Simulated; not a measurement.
# Ni2Au4S8, a composed functional: a self-consistent calculation at fixed positions

Program: an electronic-structure code (development build), plane waves with its own PAW datasets. The cell is a known structure type with other elements put in, at an estimated volume. It was generated, and needn't be a real material.

## Input

Lengths are in Å, energies in eV and positions fractional. Keys for the starting density, mixing and convergence are left out.

```yaml
crystal:
  lattice:
    - [0.0, 5.059859, 5.059859]
    - [5.059859, 0.0, 5.059859]
    - [5.059859, 5.059859, 0.0]
  atoms:
    - { symbol: Ni, position: [0.0, 0.0, 0.0] }
    - { symbol: Ni, position: [0.25, 0.25, 0.25] }
    - { symbol: Au, position: [0.625, 0.625, 0.625] }
    - { symbol: Au, position: [0.125, 0.625, 0.625] }
    - { symbol: Au, position: [0.625, 0.625, 0.125] }
    - { symbol: Au, position: [0.625, 0.125, 0.625] }
    - { symbol: S, position: [0.3842, 0.3842, 0.3842] }
    - { symbol: S, position: [0.4026, 0.8658, 0.8658] }
    - { symbol: S, position: [0.3842, 0.3842, 0.8474] }
    - { symbol: S, position: [0.8658, 0.4026, 0.8658] }
    - { symbol: S, position: [0.8474, 0.3842, 0.3842] }
    - { symbol: S, position: [0.8658, 0.8658, 0.8658] }
    - { symbol: S, position: [0.3842, 0.8474, 0.3842] }
    - { symbol: S, position: [0.8658, 0.8658, 0.4026] }
kpoints:
  mp_grid: { grid: [3, 3, 3], shift: [0.0, 0.0, 0.0] }
magnetization:
  spin_polarized: false
scf:
  occupations: { method: fermi_dirac }
  lower_state_search: "off"
hamiltonian:
  pseudopotentials: { kind: paw }
  xc: { exchange: r2scan, correlation: pbe }
basis:
  ecutwfc: 500
```

## Result

- Free energy: -71581.1176 eV per cell, -5112.9370 eV per atom (its zero depends on the PAW datasets)
- Energy extrapolated to zero smearing: -71580.8919 eV per cell
- Valence electrons: 160
- k-points at the start of the run: 4
- Spin: not polarised

Electrons near each atom are the smooth valence density's integral over a sphere (radii in Å: Ni 1.38, Au 1.40, S 1.32). The spheres may overlap, only waves up to 11 Å⁻¹ are summed, and the values aren't ionic charges.

| Atom | Electrons |
|---|---|
| Ni 1 | 17.46 |
| Ni 2 | 17.46 |
| Au 3 | 18.08 |
| Au 4 | 18.08 |
| Au 5 | 18.08 |
| Au 6 | 18.08 |
| S 7 | 5.45 |
| S 8 | 5.45 |
| S 9 | 5.45 |
| S 10 | 5.45 |
| S 11 | 5.45 |
| S 12 | 5.45 |
| S 13 | 5.45 |
| S 14 | 5.45 |

Long-wave Fourier components of the smooth valence density, as its integral over the cell times exp(-iG·r), in electrons:

| h k l | d, Å | Re | Im |
|---|---|---|---|
| 0 0 1 | 5.843 | -9.05 | 9.05 |
| 0 1 0 | 5.843 | -9.05 | 9.05 |
| 1 0 0 | 5.843 | -9.05 | 9.05 |
| 1 1 1 | 5.843 | -9.05 | -9.05 |
| 1 2 1 | 3.578 | 29.5 | 0.00 |
| 2 1 1 | 3.578 | 29.5 | 0.00 |
| 0 1 -1 | 3.578 | 29.5 | 0.00 |
| 1 0 -1 | 3.578 | 29.5 | 0.00 |
| 1 1 2 | 3.578 | 29.5 | 0.00 |
| 1 -1 0 | 3.578 | 29.5 | 0.00 |
| 0 1 2 | 3.051 | 30.0 | 30.0 |
| 0 2 1 | 3.051 | 30.0 | 30.0 |
| 1 0 2 | 3.051 | 30.0 | 30.0 |
| 1 1 -1 | 3.051 | 30.0 | -30.0 |

This state isn't known to be the ground state.
